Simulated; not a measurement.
# Yb2B4Ru6, PBE: a self-consistent calculation at fixed positions

Program: an electronic-structure code (development build), plane waves with its own PAW datasets. The cell is a slab in vacuum. It was generated, and needn't be a real material.

## Input

Lengths are in Å, energies in eV and positions fractional. Keys for the starting density, mixing and convergence are left out.

```yaml
crystal:
  lattice:
    - [5.638971, 0.0, 0.0]
    - [0.035262, -3.030646, 0.0]
    - [0.0, 0.0, 17.002138]
  atoms:
    - { symbol: Yb, position: [0.101577, 0.975899, 0.0534] }
    - { symbol: Yb, position: [0.513726, 0.095064, 0.331136] }
    - { symbol: B, position: [0.564677, 0.999571, 0.149644] }
    - { symbol: B, position: [0.074437, 0.067522, 0.426147] }
    - { symbol: B, position: [0.077423, 0.049277, 0.239462] }
    - { symbol: B, position: [0.523591, 0.155174, 0.522131] }
    - { symbol: Ru, position: [0.825867, 0.546002, 0.188496] }
    - { symbol: Ru, position: [0.293965, 0.584565, 0.478693] }
    - { symbol: Ru, position: [0.572059, 0.485879, 0.053211] }
    - { symbol: Ru, position: [0.056758, 0.607001, 0.329854] }
    - { symbol: Ru, position: [0.296304, 0.602661, 0.19594] }
    - { symbol: Ru, position: [0.799626, 0.631661, 0.486169] }
kpoints:
  mp_grid: { grid: [3, 6, 1], shift: [0.0, 0.0, 0.0] }
magnetization:
  spin_polarized: false
scf:
  occupations: { method: fermi_dirac }
  lower_state_search: "off"
hamiltonian:
  pseudopotentials: { kind: paw }
  xc: pbe
basis:
  ecutwfc: 420
```

## Result

- Free energy: -63483.7886 eV per cell, -5290.3157 eV per atom (its zero depends on the PAW datasets)
- Energy extrapolated to zero smearing: -63483.4766 eV per cell
- Valence electrons: 156
- k-points at the start of the run: 10
- Spin: not polarised

Electrons near each atom are the smooth valence density's integral over a sphere (radii in Å: Yb 1.40, B 1.15, Ru 1.40). The spheres may overlap, only waves up to 11 Å⁻¹ are summed, and the values aren't ionic charges.

| Atom | Electrons |
|---|---|
| Yb 1 | 22.11 |
| Yb 2 | 22.09 |
| B 3 | 3.04 |
| B 4 | 2.98 |
| B 5 | 3.36 |
| B 6 | 2.83 |
| Ru 7 | 15.38 |
| Ru 8 | 15.43 |
| Ru 9 | 15.05 |
| Ru 10 | 15.46 |
| Ru 11 | 15.62 |
| Ru 12 | 15.01 |

Long-wave Fourier components of the smooth valence density, as its integral over the cell times exp(-iG·r), in electrons:

| h k l | d, Å | Re | Im |
|---|---|---|---|
| 0 0 1 | 17.002 | -5.65 | -86.4 |
| 0 0 2 | 8.501 | 17.0 | -6.38 |
| 0 0 3 | 5.667 | -2.14 | -23.8 |
| 1 0 0 | 5.639 | -1.14 | -11.5 |
| 1 0 1 | 5.352 | 0.79 | -1.38 |
| 1 0 -1 | 5.352 | 15.4 | -5.26 |
| 1 0 2 | 4.699 | 5.65 | -9.43 |
| 1 0 -2 | 4.699 | 3.09 | 6.67 |
| 0 0 4 | 4.250 | 19.5 | -22.0 |
| 1 0 3 | 3.997 | -9.85 | -10.1 |
| 1 0 -3 | 3.997 | -0.70 | -3.47 |
| 0 0 5 | 3.400 | -16.4 | -11.4 |
| 1 0 4 | 3.394 | 0.59 | 2.88 |
| 1 0 -4 | 3.394 | 10.3 | -7.72 |

This state isn't known to be the ground state.
